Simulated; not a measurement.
# Pr2O2Br2, r2SCAN with spin-orbit coupling: a self-consistent calculation at fixed positions

Program: an electronic-structure code (development build), plane waves with its own PAW datasets. The cell matches entry 2232654 of the Crystallography Open Database, at 1.039 times its volume per atom.

## Input

Lengths are in Å, energies in eV and positions fractional. Keys for the starting density, mixing and convergence are left out.

```yaml
crystal:
  lattice:
    - [4.119752, 0.0, 0.0]
    - [0.0, 4.119752, 0.0]
    - [0.0, 0.0, 7.563565]
  atoms:
    - { symbol: Pr, position: [0.25, 0.25, 0.15763], spin: 2, spin_axis: [0.0, 0.0, 1.0] }
    - { symbol: Pr, position: [0.75, 0.75, 0.84237], spin: 2, spin_axis: [0.0, 0.0, 1.0] }
    - { symbol: O, position: [0.75, 0.25, 0.0] }
    - { symbol: O, position: [0.25, 0.75, 0.0] }
    - { symbol: Br, position: [0.25, 0.25, 0.64087] }
    - { symbol: Br, position: [0.75, 0.75, 0.35913] }
kpoints:
  mp_grid: { grid: [5, 5, 3], shift: [0.5, 0.5, 0.5] }
magnetization:
  noncollinear: true
  spin_orbit: true
scf:
  occupations: { method: fermi_dirac }
hamiltonian:
  pseudopotentials: { kind: paw_fr }
  xc: r2scan
basis:
  ecutwfc: 500
```

## Result

- Free energy: -20596.9096 eV per cell, -3432.8183 eV per atom (its zero depends on the PAW datasets)
- Energy extrapolated to zero smearing: -20596.9038 eV per cell
- Valence electrons: 52
- k-points at the start of the run: 12
- Spin: spinor wavefunctions
- Total spin moment of the cell: about (0.0, 0.0, 4.0) μB

Electrons near each atom are the smooth valence density's integral over a sphere (radii in Å: Pr 1.40, O 0.95, Br 1.40). The spheres may overlap, only waves up to 11 Å⁻¹ are summed, and the values aren't ionic charges. The spin moments are the program's own, under a smooth weight round each atom that overlaps its neighbours', so an atom can show some of a neighbour's spin and they needn't add up to the total.

| Atom | Electrons | Spin moment (x, y, z), μB |
|---|---|---|
| Pr 1 | 10.36 | 0.00, 0.00, 1.86 |
| Pr 2 | 10.36 | 0.00, 0.00, 1.86 |
| O 3 | 5.72 | 0.00, 0.00, 0.01 |
| O 4 | 5.72 | 0.00, 0.00, 0.01 |
| Br 5 | 6.14 | 0.00, 0.00, -0.01 |
| Br 6 | 6.14 | 0.00, 0.00, -0.01 |

Long-wave Fourier components of the smooth valence density, as its integral over the cell times exp(-iG·r), in electrons:

| h k l | d, Å | Re | Im |
|---|---|---|---|
| 0 0 1 | 7.564 | 16.0 | 0.00 |
| 0 0 2 | 3.782 | 2.90 | 0.00 |
| 0 1 1 | 3.618 | -5.69 | 0.00 |
| 0 1 -1 | 3.618 | 5.69 | 0.00 |
| 1 0 1 | 3.618 | -5.69 | 0.00 |
| 1 0 -1 | 3.618 | 5.69 | 0.00 |
| 1 1 0 | 2.913 | -7.28 | 0.00 |
| 1 -1 0 | 2.913 | 7.28 | 0.00 |
| 0 1 2 | 2.786 | -14.2 | 0.00 |
| 0 1 -2 | 2.786 | 14.2 | 0.00 |
| 1 0 2 | 2.786 | -14.2 | 0.00 |
| 1 0 -2 | 2.786 | 14.2 | 0.00 |
| 1 1 1 | 2.718 | 6.17 | 0.00 |
| 1 1 -1 | 2.718 | 6.17 | 0.00 |

This state isn't known to be the ground state. An open f shell has many self-consistent states, and a run often ends in a higher one.
